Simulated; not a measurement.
# ReF2, a composed functional: a self-consistent calculation at fixed positions

Program: an electronic-structure code (development build), plane waves with its own PAW datasets. The cell is a known structure type with other elements put in, at an estimated volume. It was generated, and needn't be a real material.

## Input

Lengths are in Å, energies in eV and positions fractional. Keys for the starting density, mixing and convergence are left out.

```yaml
crystal:
  lattice:
    - [0.0, 2.484371, 2.484371]
    - [2.484371, 0.0, 2.484371]
    - [2.484371, 2.484371, 0.0]
  atoms:
    - { symbol: Re, position: [0.0, 0.0, 0.0] }
    - { symbol: F, position: [0.25, 0.25, 0.25] }
    - { symbol: F, position: [0.75, 0.75, 0.75] }
kpoints:
  mp_grid: { grid: [6, 6, 6], shift: [0.0, 0.0, 0.0] }
magnetization:
  spin_polarized: false
scf:
  occupations: { method: fermi_dirac, width: 0.0158 }
  lower_state_search: "off"
hamiltonian:
  pseudopotentials: { kind: paw }
  xc: { exchange: { b88: 0.34, pbe: 0.66 }, correlation: pbe }
basis:
  ecutwfc: 420
```

## Result

- Free energy: -12492.3658 eV per cell, -4164.1219 eV per atom (its zero depends on the PAW datasets)
- Energy extrapolated to zero smearing: -12492.3647 eV per cell
- Valence electrons: 29
- k-points at the start of the run: 16
- Spin: not polarised

Electrons near each atom are the smooth valence density's integral over a sphere (radii in Å: Re 1.40, F 0.96). The spheres may overlap, only waves up to 11 Å⁻¹ are summed, and the values aren't ionic charges.

| Atom | Electrons |
|---|---|
| Re 1 | 13.81 |
| F 2 | 6.79 |
| F 3 | 6.79 |

Long-wave Fourier components of the smooth valence density, as its integral over the cell times exp(-iG·r), in electrons:

| h k l | d, Å | Re | Im |
|---|---|---|---|
| 0 0 1 | 2.869 | 7.86 | 0.00 |
| 0 1 0 | 2.869 | 7.86 | 0.00 |
| 1 0 0 | 2.869 | 7.86 | 0.00 |
| 1 1 1 | 2.869 | 7.86 | 0.00 |
| 0 1 1 | 2.484 | -2.84 | 0.00 |
| 1 0 1 | 2.484 | -2.84 | 0.00 |
| 1 1 0 | 2.484 | -2.84 | 0.00 |
| 0 1 -1 | 1.757 | 10.3 | 0.00 |
| 1 0 -1 | 1.757 | 10.3 | 0.00 |
| 1 1 2 | 1.757 | 10.3 | 0.00 |
| 1 2 1 | 1.757 | 10.3 | 0.00 |
| 1 -1 0 | 1.757 | 10.3 | 0.00 |
| 2 1 1 | 1.757 | 10.3 | 0.00 |
| 0 1 2 | 1.498 | 2.33 | 0.00 |

This state isn't known to be the ground state.
